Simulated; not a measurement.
# Sr2ZnN2, PBE: a self-consistent calculation at fixed positions

Program: an electronic-structure code (development build), plane waves with its own PAW datasets. The cell matches entry 1005019 of the Crystallography Open Database, at 1.038 times its volume per atom.

## Input

Lengths are in Å, energies in eV and positions fractional. Keys for the starting density, mixing and convergence are left out.

```yaml
crystal:
  lattice:
    - [0.0, 3.905728, 0.0]
    - [3.905728, 0.0, 0.0]
    - [1.952864, 1.952864, -6.549548]
  atoms:
    - { symbol: Sr, position: [0.3409, 0.3409, 0.3182] }
    - { symbol: Sr, position: [0.6591, 0.6591, 0.6818] }
    - { symbol: Zn, position: [0.0, 0.0, 0.0] }
    - { symbol: "N", position: [0.1449, 0.1449, 0.7102] }
    - { symbol: "N", position: [0.8551, 0.8551, 0.2898] }
kpoints:
  mp_grid: { grid: [5, 5, 3], shift: [0.5, 0.5, 0.5] }
magnetization:
  spin_polarized: false
scf:
  occupations: { method: fermi_dirac }
  lower_state_search: "off"
hamiltonian:
  pseudopotentials: { kind: paw }
  xc: pbe
basis:
  ecutwfc: 420
```

## Result

- Free energy: -11178.2303 eV per cell, -2235.6461 eV per atom (its zero depends on the PAW datasets)
- Energy extrapolated to zero smearing: -11178.2295 eV per cell
- Valence electrons: 42
- k-points at the start of the run: 24
- Spin: not polarised

Electrons near each atom are the smooth valence density's integral over a sphere (radii in Å: Sr 1.40, Zn 1.40, N 1.02). The spheres may overlap, only waves up to 11 Å⁻¹ are summed, and the values aren't ionic charges.

| Atom | Electrons |
|---|---|
| Sr 1 | 8.08 |
| Sr 2 | 8.08 |
| Zn 3 | 11.73 |
| N 4 | 4.70 |
| N 5 | 4.70 |

Long-wave Fourier components of the smooth valence density, as its integral over the cell times exp(-iG·r), in electrons:

| h k l | d, Å | Re | Im |
|---|---|---|---|
| 0 0 1 | 6.550 | 1.70 | 0.00 |
| 0 1 0 | 3.743 | 8.12 | 0.00 |
| 0 1 1 | 3.743 | 8.12 | 0.00 |
| 1 0 0 | 3.743 | 8.12 | 0.00 |
| 1 0 1 | 3.743 | 8.12 | 0.00 |
| 0 0 2 | 3.275 | -4.88 | 0.00 |
| 0 1 2 | 2.911 | 10.9 | 0.00 |
| 0 1 -1 | 2.911 | 10.9 | 0.00 |
| 1 0 2 | 2.911 | 10.9 | 0.00 |
| 1 0 -1 | 2.911 | 10.9 | 0.00 |
| 1 1 1 | 2.762 | 22.7 | 0.00 |
| 1 -1 0 | 2.762 | 22.7 | 0.00 |
| 1 1 0 | 2.545 | 2.96 | 0.00 |
| 1 1 2 | 2.545 | 2.96 | 0.00 |

This state isn't known to be the ground state.
